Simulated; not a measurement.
# Ba3As4Pd4, PBE: a self-consistent calculation at fixed positions

Program: an electronic-structure code (development build), plane waves with its own PAW datasets. The cell is a known structure type with other elements put in, then strained and with its atoms displaced. It was generated, and needn't be a real material.

## Input

Lengths are in Å, energies in eV and positions fractional. Keys for the starting density, mixing and convergence are left out.

```yaml
crystal:
  lattice:
    - [-0.026027, 7.536145, 0.019586]
    - [4.937311, -0.017065, 0.023064]
    - [2.417288, 3.738185, -8.130361]
  atoms:
    - { symbol: Ba, position: [0.989132, 0.988889, 0.011432] }
    - { symbol: Ba, position: [0.649293, 0.130532, 0.7062] }
    - { symbol: Ba, position: [0.324874, 0.856904, 0.274781] }
    - { symbol: As, position: [0.689615, 0.528383, 0.987094] }
    - { symbol: As, position: [0.299125, 0.513818, 0.996968] }
    - { symbol: As, position: [0.208832, 0.16023, 0.593538] }
    - { symbol: As, position: [0.755275, 0.779168, 0.441457] }
    - { symbol: Pd, position: [0.590684, 0.367275, 0.353251] }
    - { symbol: Pd, position: [0.022368, 0.291115, 0.354736] }
    - { symbol: Pd, position: [0.399645, 0.709897, 0.626515] }
    - { symbol: Pd, position: [0.986179, 0.71428, 0.655931] }
kpoints:
  mp_grid: { grid: [3, 4, 3], shift: [0.5, 0.5, 0.0] }
magnetization:
  spin_polarized: false
scf:
  occupations: { method: fermi_dirac }
  lower_state_search: "off"
hamiltonian:
  pseudopotentials: { kind: paw }
  xc: pbe
basis:
  ecutwfc: 420
```

## Result

- Free energy: -65170.7188 eV per cell, -5924.6108 eV per atom (its zero depends on the PAW datasets)
- Energy extrapolated to zero smearing: -65170.5785 eV per cell
- Valence electrons: 162
- k-points at the start of the run: 18
- Spin: not polarised

Electrons near each atom are the smooth valence density's integral over a sphere (radii in Å: Ba 1.40, As 1.40, Pd 1.40). The spheres may overlap, only waves up to 11 Å⁻¹ are summed, and the values aren't ionic charges.

| Atom | Electrons |
|---|---|
| Ba 1 | 7.35 |
| Ba 2 | 7.39 |
| Ba 3 | 7.37 |
| As 4 | 13.80 |
| As 5 | 13.80 |
| As 6 | 13.86 |
| As 7 | 13.87 |
| Pd 8 | 17.02 |
| Pd 9 | 17.04 |
| Pd 10 | 17.15 |
| Pd 11 | 17.09 |

Long-wave Fourier components of the smooth valence density, as its integral over the cell times exp(-iG·r), in electrons:

| h k l | d, Å | Re | Im |
|---|---|---|---|
| 0 0 1 | 8.151 | -33.7 | 2.59 |
| 1 0 0 | 6.854 | -0.16 | -1.70 |
| 1 0 1 | 6.827 | 5.09 | 1.86 |
| 0 1 0 | 4.737 | -22.7 | 9.32 |
| 0 1 1 | 4.713 | -38.9 | 5.94 |
| 1 0 -1 | 4.419 | -15.9 | -2.21 |
| 1 0 2 | 4.397 | -30.7 | 0.62 |
| 1 -1 0 | 4.143 | 20.4 | -1.46 |
| 1 1 1 | 4.117 | 3.52 | 4.82 |
| 0 0 2 | 4.076 | 19.6 | -2.38 |
| 2 0 1 | 3.768 | -26.6 | 1.51 |
| 1 -1 1 | 3.701 | 3.59 | -2.17 |
| 1 1 0 | 3.691 | 9.34 | -10.1 |
| 1 -1 -1 | 3.686 | -3.90 | 4.62 |

This state isn't known to be the ground state.
